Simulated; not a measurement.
# O2Na5SNi, PBE: a self-consistent calculation at fixed positions

Program: an electronic-structure code (development build), plane waves with its own PAW datasets. The cell is disordered. It was generated, and needn't be a real material.

## Input

Lengths are in Å, energies in eV and positions fractional. Keys for the starting density, mixing and convergence are left out.

```yaml
crystal:
  lattice:
    - [5.924315, -0.55988, -0.250772]
    - [0.950195, 5.309875, 0.942455]
    - [-0.983, 0.520462, 5.999135]
  atoms:
    - { symbol: O, position: [0.041259, 0.205705, 0.096224] }
    - { symbol: O, position: [0.377343, 0.562012, 0.110022] }
    - { symbol: Na, position: [0.507373, 0.290045, 0.493625] }
    - { symbol: Na, position: [0.43424, 0.993403, 0.117939] }
    - { symbol: Na, position: [0.176943, 0.48079, 0.755187] }
    - { symbol: Na, position: [0.965656, 0.992194, 0.775062] }
    - { symbol: S, position: [0.726622, 0.708139, 0.516896] }
    - { symbol: Na, position: [0.99481, 0.598077, 0.22961] }
    - { symbol: Ni, position: [0.673509, 0.389761, 0.932963] }
kpoints:
  mp_grid: { grid: [3, 4, 3], shift: [0.5, 0.5, 0.0] }
magnetization:
  spin_polarized: false
scf:
  occupations: { method: fermi_dirac }
  lower_state_search: "off"
hamiltonian:
  pseudopotentials: { kind: paw }
  xc: pbe
basis:
  ecutwfc: 420
```

## Result

- Free energy: -15307.7632 eV per cell, -1700.8626 eV per atom (its zero depends on the PAW datasets)
- Energy extrapolated to zero smearing: -15307.6339 eV per cell
- Valence electrons: 81
- k-points at the start of the run: 18
- Spin: not polarised

Electrons near each atom are the smooth valence density's integral over a sphere (radii in Å: O 0.95, Na 1.40, S 1.32, Ni 1.38). The spheres may overlap, only waves up to 11 Å⁻¹ are summed, and the values aren't ionic charges.

| Atom | Electrons |
|---|---|
| O 1 | 5.42 |
| O 2 | 5.42 |
| Na 3 | 8.30 |
| Na 4 | 8.30 |
| Na 5 | 8.32 |
| Na 6 | 8.29 |
| S 7 | 5.21 |
| Na 8 | 8.28 |
| Ni 9 | 17.05 |

Long-wave Fourier components of the smooth valence density, as its integral over the cell times exp(-iG·r), in electrons:

| h k l | d, Å | Re | Im |
|---|---|---|---|
| 0 0 1 | 5.783 | 19.9 | 2.47 |
| 1 0 0 | 5.776 | -2.96 | 6.15 |
| 0 1 0 | 5.293 | -18.0 | -12.3 |
| 1 0 -1 | 4.666 | 6.17 | -3.05 |
| 0 1 1 | 4.493 | 1.84 | -9.71 |
| 1 1 0 | 4.176 | 7.95 | 5.21 |
| 1 0 1 | 3.681 | -5.73 | 6.30 |
| 1 -1 -1 | 3.679 | -6.00 | -11.4 |
| 1 -1 0 | 3.677 | -1.12 | -11.8 |
| 0 1 -1 | 3.500 | -11.0 | -5.12 |
| 1 1 1 | 3.427 | 7.20 | 0.54 |
| 1 1 -1 | 3.345 | 16.9 | -29.0 |
| 0 0 2 | 2.892 | 1.53 | -4.09 |
| 2 0 0 | 2.888 | 13.6 | -7.22 |

This state isn't known to be the ground state.
